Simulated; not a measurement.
# Ti9Pb6P, PBE: a self-consistent calculation at fixed positions

Program: an electronic-structure code (development build), plane waves with its own PAW datasets. The cell is a crystal's, with a point defect. It was generated, and needn't be a real material.

## Input

Lengths are in Å, energies in eV and positions fractional. Keys for the starting density, mixing and convergence are left out.

```yaml
crystal:
  lattice:
    - [8.232721, 0.030212, 0.274698]
    - [-4.090196, 7.069493, -0.264465]
    - [0.199786, -0.106753, 5.711228]
  atoms:
    - { symbol: Ti, position: [0.328033, 0.662624, 0.004477] }
    - { symbol: Ti, position: [0.675135, 0.343803, 0.50029] }
    - { symbol: Ti, position: [0.663393, 0.331749, 0.005] }
    - { symbol: Ti, position: [0.35301, 0.682943, 0.507347] }
    - { symbol: Pb, position: [0.612174, 0.999489, 0.250761] }
    - { symbol: Pb, position: [0.602017, 0.599415, 0.738027] }
    - { symbol: Pb, position: [0.000967, 0.601862, 0.246742] }
    - { symbol: Pb, position: [0.397026, 0.003865, 0.748699] }
    - { symbol: Pb, position: [0.396396, 0.386046, 0.240219] }
    - { symbol: Pb, position: [0.001082, 0.394155, 0.754962] }
    - { symbol: Ti, position: [0.24292, 0.994763, 0.238494] }
    - { symbol: Ti, position: [0.250974, 0.233843, 0.750861] }
    - { symbol: Ti, position: [0.008288, 0.246055, 0.256094] }
    - { symbol: Ti, position: [0.76123, 0.00947, 0.7396] }
    - { symbol: Ti, position: [0.771293, 0.776421, 0.244091] }
    - { symbol: P, position: [0.991804, 0.75594, 0.753408] }
kpoints:
  mp_grid: { grid: [3, 3, 3], shift: [0.5, 0.5, 0.5] }
magnetization:
  spin_polarized: false
scf:
  occupations: { method: fermi_dirac }
  lower_state_search: "off"
hamiltonian:
  pseudopotentials: { kind: paw }
  xc: pbe
basis:
  ecutwfc: 420
```

## Result

- Free energy: -94688.6568 eV per cell, -5918.0411 eV per atom (its zero depends on the PAW datasets)
- Energy extrapolated to zero smearing: -94688.3850 eV per cell
- Valence electrons: 197
- k-points at the start of the run: 14
- Spin: not polarised

Electrons near each atom are the smooth valence density's integral over a sphere (radii in Å: Ti 1.40, Pb 1.40, P 1.39). The spheres may overlap, only waves up to 11 Å⁻¹ are summed, and the values aren't ionic charges.

| Atom | Electrons |
|---|---|
| Ti 1 | 10.87 |
| Ti 2 | 10.90 |
| Ti 3 | 10.91 |
| Ti 4 | 10.86 |
| Pb 5 | 12.35 |
| Pb 6 | 12.33 |
| Pb 7 | 12.32 |
| Pb 8 | 12.36 |
| Pb 9 | 12.34 |
| Pb 10 | 12.31 |
| Ti 11 | 10.64 |
| Ti 12 | 10.65 |
| Ti 13 | 10.64 |
| Ti 14 | 10.63 |
| Ti 15 | 10.61 |
| P 16 | 4.10 |

Long-wave Fourier components of the smooth valence density, as its integral over the cell times exp(-iG·r), in electrons:

| h k l | d, Å | Re | Im |
|---|---|---|---|
| 1 0 0 | 7.137 | -18.8 | 0.56 |
| 0 1 0 | 7.081 | -10.7 | -7.76 |
| 1 -1 0 | 7.079 | -12.3 | 5.51 |
| 0 0 1 | 5.699 | 0.48 | -6.61 |
| 1 -1 1 | 4.617 | -5.56 | -2.25 |
| 1 0 1 | 4.544 | 1.35 | -10.7 |
| 0 1 -1 | 4.522 | -7.24 | -0.01 |
| 1 0 -1 | 4.367 | 0.90 | 4.65 |
| 0 1 1 | 4.361 | 5.72 | -2.13 |
| 1 -1 -1 | 4.280 | 4.78 | -1.26 |
| 1 1 0 | 4.110 | -6.17 | -5.80 |
| 2 -1 0 | 4.109 | -7.92 | 5.99 |
| 1 -2 0 | 4.077 | 2.49 | 3.06 |
| 2 0 0 | 3.568 | -11.2 | 2.50 |

This state isn't known to be the ground state.
